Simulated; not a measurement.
# V6Pt2, PBE: a self-consistent calculation at fixed positions

Program: an electronic-structure code (development build), plane waves with its own PAW datasets. The cell is a known structure type with other elements put in, at an estimated volume. It was generated, and needn't be a real material.

## Input

Lengths are in Å, energies in eV and positions fractional. Keys for the starting density, mixing and convergence are left out.

```yaml
crystal:
  lattice:
    - [4.846182, 0.0, 0.0]
    - [0.0, 4.846182, 0.0]
    - [0.0, 0.0, 4.846182]
  atoms:
    - { symbol: V, position: [0.25, 0.0, 0.5], spin: 2, spin_axis: [0.44721, 0.0, 0.89443] }
    - { symbol: V, position: [0.5, 0.75, 0.0], spin: 2, spin_axis: [0.44721, 0.0, -0.89443] }
    - { symbol: V, position: [0.75, 0.0, 0.5], spin: 2, spin_axis: [0.44721, 0.0, 0.89443] }
    - { symbol: V, position: [0.5, 0.25, 0.0], spin: 2, spin_axis: [0.44721, 0.0, -0.89443] }
    - { symbol: V, position: [0.0, 0.5, 0.75], spin: 2, spin_axis: [0.44721, 0.0, 0.89443] }
    - { symbol: V, position: [0.0, 0.5, 0.25], spin: 2, spin_axis: [0.44721, 0.0, -0.89443] }
    - { symbol: Pt, position: [0.0, 0.0, 0.0] }
    - { symbol: Pt, position: [0.5, 0.5, 0.5] }
kpoints:
  mp_grid: { grid: [4, 4, 4], shift: [0.0, 0.0, 0.0] }
magnetization:
  noncollinear: true
  spin_orbit: false
scf:
  occupations: { method: fermi_dirac }
hamiltonian:
  pseudopotentials: { kind: paw }
  xc: pbe
basis:
  ecutwfc: 420
```

## Result

- Free energy: -42524.1374 eV per cell, -5315.5172 eV per atom (its zero depends on the PAW datasets)
- Energy extrapolated to zero smearing: -42523.9621 eV per cell
- Valence electrons: 114
- k-points at the start of the run: 18
- Spin: spinor wavefunctions, with every site's spin moment under 0.01 μB

Electrons near each atom are the smooth valence density's integral over a sphere (radii in Å: V 1.40, Pt 1.40). The spheres may overlap, only waves up to 11 Å⁻¹ are summed, and the values aren't ionic charges.

| Atom | Electrons |
|---|---|
| V 1 | 12.41 |
| V 2 | 12.41 |
| V 3 | 12.41 |
| V 4 | 12.41 |
| V 5 | 12.41 |
| V 6 | 12.41 |
| Pt 7 | 17.24 |
| Pt 8 | 17.24 |

Long-wave Fourier components of the smooth valence density, as its integral over the cell times exp(-iG·r), in electrons:

| h k l | d, Å | Re | Im |
|---|---|---|---|
| 0 1 1 | 3.427 | 5.90 | 0.00 |
| 0 1 -1 | 3.427 | 5.90 | 0.00 |
| 1 0 1 | 3.427 | 5.90 | 0.00 |
| 1 0 -1 | 3.427 | 5.90 | 0.00 |
| 1 1 0 | 3.427 | 5.90 | 0.00 |
| 1 -1 0 | 3.427 | 5.90 | 0.00 |
| 0 0 2 | 2.423 | 31.1 | 0.00 |
| 0 2 0 | 2.423 | 31.1 | 0.00 |
| 2 0 0 | 2.423 | 31.1 | 0.00 |
| 0 1 2 | 2.167 | 24.7 | 0.00 |
| 0 1 -2 | 2.167 | 24.7 | 0.00 |
| 0 2 1 | 2.167 | -24.7 | 0.00 |
| 0 2 -1 | 2.167 | -24.7 | 0.00 |
| 1 0 2 | 2.167 | -24.7 | 0.00 |

This state isn't known to be the ground state.
